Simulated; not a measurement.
# Tl2O9PbNb2, r2SCAN: a self-consistent calculation at fixed positions

Program: an electronic-structure code (development build), plane waves with its own PAW datasets. The cell is a known structure type with other elements put in, then strained and with its atoms displaced. It was generated, and needn't be a real material.

## Input

Lengths are in Å, energies in eV and positions fractional. Keys for the starting density, mixing and convergence are left out.

```yaml
crystal:
  lattice:
    - [-2.746177, 2.754497, 0.018579]
    - [2.706969, 0.047063, 12.624335]
    - [2.731845, 2.740194, 0.004793]
  atoms:
    - { symbol: Tl, position: [0.175314, 0.39854, 0.818589] }
    - { symbol: Tl, position: [0.794362, 0.601727, 0.241913] }
    - { symbol: O, position: [0.259526, 0.513106, 0.208453] }
    - { symbol: O, position: [0.541191, 0.017815, 0.508175] }
    - { symbol: Pb, position: [0.99238, 0.990313, 0.017255] }
    - { symbol: O, position: [0.128482, 0.17943, 0.401557] }
    - { symbol: O, position: [0.404856, 0.827632, 0.080238] }
    - { symbol: Nb, position: [0.418569, 0.814909, 0.546346] }
    - { symbol: Nb, position: [0.593854, 0.177122, 0.368667] }
    - { symbol: O, position: [0.340528, 0.647519, 0.683912] }
    - { symbol: O, position: [0.691447, 0.352529, 0.29839] }
    - { symbol: O, position: [0.928182, 0.811867, 0.595061] }
    - { symbol: O, position: [0.539097, 0.176163, 0.881454] }
    - { symbol: O, position: [0.740104, 0.496013, 0.704723] }
kpoints:
  mp_grid: { grid: [5, 2, 5], shift: [0.5, 0.0, 0.5] }
magnetization:
  spin_polarized: false
scf:
  occupations: { method: fermi_dirac }
  lower_state_search: "off"
hamiltonian:
  pseudopotentials: { kind: paw }
  xc: r2scan
basis:
  ecutwfc: 500
```

## Result

- Free energy: -49079.3076 eV per cell, -3505.6648 eV per atom (its zero depends on the PAW datasets)
- Energy extrapolated to zero smearing: -49079.2653 eV per cell
- Valence electrons: 120
- k-points at the start of the run: 26
- Spin: not polarised

Electrons near each atom are the smooth valence density's integral over a sphere (radii in Å: Tl 1.40, O 0.95, Pb 1.40, Nb 1.40). The spheres may overlap, only waves up to 11 Å⁻¹ are summed, and the values aren't ionic charges.

| Atom | Electrons |
|---|---|
| Tl 1 | 11.04 |
| Tl 2 | 11.19 |
| O 3 | 5.54 |
| O 4 | 5.67 |
| Pb 5 | 11.74 |
| O 6 | 5.84 |
| O 7 | 5.86 |
| Nb 8 | 12.04 |
| Nb 9 | 12.09 |
| O 10 | 5.48 |
| O 11 | 5.47 |
| O 12 | 5.80 |
| O 13 | 5.81 |
| O 14 | 5.58 |

Long-wave Fourier components of the smooth valence density, as its integral over the cell times exp(-iG·r), in electrons:

| h k l | d, Å | Re | Im |
|---|---|---|---|
| 0 1 0 | 12.631 | 0.76 | 0.78 |
| 0 2 0 | 6.315 | 3.46 | -1.51 |
| 0 3 0 | 4.210 | -17.0 | -0.85 |
| 1 0 0 | 3.850 | -9.91 | 0.23 |
| 1 -1 0 | 3.839 | -8.78 | -0.98 |
| 0 1 1 | 3.826 | -7.13 | -4.32 |
| 0 0 1 | 3.823 | -9.36 | -4.51 |
| 1 1 0 | 3.544 | 0.38 | 0.63 |
| 0 2 1 | 3.519 | 2.49 | 5.11 |
| 1 -2 0 | 3.518 | 4.44 | -2.19 |
| 0 1 -1 | 3.513 | 2.74 | -1.23 |
| 0 4 0 | 3.158 | -5.32 | -1.25 |
| 1 2 0 | 3.096 | 21.2 | 8.04 |
| 0 3 1 | 3.076 | 25.6 | 4.13 |

This state isn't known to be the ground state.
